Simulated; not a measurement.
# BaCu2S2, PBE: a self-consistent calculation at fixed positions

Program: an electronic-structure code (development build), plane waves with its own PAW datasets. The cell is a known structure type with other elements put in, then strained and with its atoms displaced. It was generated, and needn't be a real material.

## Input

Lengths are in Å, energies in eV and positions fractional. Keys for the starting density, mixing and convergence are left out.

```yaml
crystal:
  lattice:
    - [4.131374, 0.048889, 0.021267]
    - [-2.023348, 3.473849, 0.046641]
    - [0.034883, 0.108476, 6.984893]
  atoms:
    - { symbol: Ba, position: [0.992745, 0.980122, 0.995468] }
    - { symbol: Cu, position: [0.338784, 0.67651, 0.613547] }
    - { symbol: Cu, position: [0.623694, 0.301795, 0.373567] }
    - { symbol: S, position: [0.381684, 0.67822, 0.258878] }
    - { symbol: S, position: [0.687774, 0.343381, 0.765448] }
kpoints:
  mp_grid: { grid: [5, 5, 3], shift: [0.0, 0.5, 0.5] }
magnetization:
  spin_polarized: false
scf:
  occupations: { method: gaussian, width: 0.0142 }
  lower_state_search: "off"
hamiltonian:
  pseudopotentials: { kind: paw }
  xc: pbe
basis:
  ecutwfc: 420
```

## Result

- Free energy: -21007.6160 eV per cell, -4201.5232 eV per atom (its zero depends on the PAW datasets)
- Energy extrapolated to zero smearing: -21007.6160 eV per cell
- Valence electrons: 60
- k-points at the start of the run: 38
- Spin: not polarised

Electrons near each atom are the smooth valence density's integral over a sphere (radii in Å: Ba 1.40, Cu 1.40, S 1.32). The spheres may overlap, only waves up to 11 Å⁻¹ are summed, and the values aren't ionic charges.

| Atom | Electrons |
|---|---|
| Ba 1 | 7.54 |
| Cu 2 | 18.29 |
| Cu 3 | 18.41 |
| S 4 | 5.44 |
| S 5 | 5.41 |

Long-wave Fourier components of the smooth valence density, as its integral over the cell times exp(-iG·r), in electrons:

| h k l | d, Å | Re | Im |
|---|---|---|---|
| 0 0 1 | 6.982 | -18.0 | -0.84 |
| 1 0 0 | 3.594 | -18.7 | -1.22 |
| 1 -1 0 | 3.520 | -13.3 | -0.69 |
| 0 1 0 | 3.496 | -10.7 | -0.04 |
| 0 0 2 | 3.491 | -0.25 | 1.43 |
| 1 0 1 | 3.228 | 28.5 | 6.47 |
| 0 1 1 | 3.167 | -1.83 | -1.30 |
| 1 0 -1 | 3.164 | 6.05 | -0.74 |
| 1 -1 -1 | 3.153 | 26.8 | 0.24 |
| 1 -1 1 | 3.133 | 1.26 | -2.03 |
| 0 1 -1 | 3.087 | 25.6 | 1.04 |
| 1 0 2 | 2.535 | -17.3 | -4.82 |
| 0 1 2 | 2.510 | 27.9 | 3.53 |
| 1 -1 -2 | 2.488 | -20.4 | 0.45 |

This state isn't known to be the ground state.
